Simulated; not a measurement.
# Tm2Cs2Se6Zn2, PBE: a self-consistent calculation at fixed positions

Program: an electronic-structure code (development build), plane waves with its own PAW datasets. The cell is a slab in vacuum. It was generated, and needn't be a real material.

## Input

Lengths are in Å, energies in eV and positions fractional. Keys for the starting density, mixing and convergence are left out.

```yaml
crystal:
  lattice:
    - [10.58097, 0.0, 0.0]
    - [0.171403, 4.187153, 0.0]
    - [0.0, 0.0, 23.18763122]
  atoms:
    - { symbol: Tm, position: [0.966928, 0.677649, 0.55979431], spin: 2.0 }
    - { symbol: Tm, position: [0.46902, 0.657777, 0.55786729], spin: -2.0 }
    - { symbol: Cs, position: [0.741434, 0.11992, 0.38881872] }
    - { symbol: Cs, position: [0.214144, 0.689084, 0.36657475] }
    - { symbol: Se, position: [0.886602, 0.162791, 0.63327854] }
    - { symbol: Se, position: [0.437324, 0.216933, 0.47734677] }
    - { symbol: Se, position: [0.028821, 0.123298, 0.47498303] }
    - { symbol: Se, position: [0.502926, 0.173335, 0.63342526] }
    - { symbol: Se, position: [0.735317, 0.681869, 0.50061689] }
    - { symbol: Se, position: [0.227531, 0.667545, 0.59751624] }
    - { symbol: Zn, position: [0.690686, 0.148722, 0.56656463] }
    - { symbol: Zn, position: [0.208552, 0.134684, 0.52060095] }
kpoints:
  mp_grid: { grid: [2, 4, 1], shift: [0.0, 0.0, 0.0] }
magnetization:
  spin_polarized: true
scf:
  occupations: { method: fermi_dirac }
hamiltonian:
  pseudopotentials: { kind: paw }
  xc: pbe
efield:
  axis: 3
  dipole_correction: true
  amplitude: -0.106
basis:
  ecutwfc: 420
```

## Result

- Free energy: -76628.9668 eV per cell, -6385.7472 eV per atom (its zero depends on the PAW datasets)
- Energy extrapolated to zero smearing: -76628.7373 eV per cell
- Valence electrons: 184
- k-points at the start of the run: 6
- Spin: collinear
- Total spin moment of the cell: about -0.1 μB

Electrons near each atom are the smooth valence density's integral over a sphere (radii in Å: Tm 1.40, Cs 1.40, Se 1.40, Zn 1.40). The spheres may overlap, only waves up to 11 Å⁻¹ are summed, and the values aren't ionic charges. The spin moments are the program's own, from other spheres that don't overlap.

| Atom | Electrons | Spin moment, μB |
|---|---|---|
| Tm 1 | 20.77 | 1.58 |
| Tm 2 | 20.91 | -1.59 |
| Cs 3 | 6.70 | 0.00 |
| Cs 4 | 6.66 | 0.00 |
| Se 5 | 14.96 | 0.07 |
| Se 6 | 15.05 | -0.04 |
| Se 7 | 15.20 | 0.01 |
| Se 8 | 14.99 | -0.08 |
| Se 9 | 15.11 | 0.01 |
| Se 10 | 14.98 | -0.01 |
| Zn 11 | 11.21 | 0.00 |
| Zn 12 | 11.34 | 0.00 |

Long-wave Fourier components of the smooth valence density, as its integral over the cell times exp(-iG·r), in electrons:

| h k l | d, Å | Re | Im |
|---|---|---|---|
| 0 0 1 | 23.188 | -159 | 39.0 |
| 0 0 2 | 11.594 | 99.9 | -61.8 |
| 1 0 0 | 10.572 | -2.00 | 1.86 |
| 1 0 1 | 9.619 | -2.53 | -5.10 |
| 1 0 -1 | 9.619 | 5.44 | 2.92 |
| 1 0 2 | 7.812 | 3.63 | 4.89 |
| 1 0 -2 | 7.812 | -3.92 | -6.08 |
| 0 0 3 | 7.729 | -37.3 | 61.2 |
| 1 0 3 | 6.239 | -0.64 | -2.25 |
| 1 0 -3 | 6.239 | -1.61 | 5.68 |
| 0 0 4 | 5.797 | -1.28 | -42.0 |
| 2 0 0 | 5.286 | 20.1 | 11.8 |
| 2 0 1 | 5.154 | -29.7 | 8.40 |
| 2 0 -1 | 5.154 | -7.11 | -25.8 |

This state isn't known to be the ground state. An open f shell has many self-consistent states, and a run often ends in a higher one.
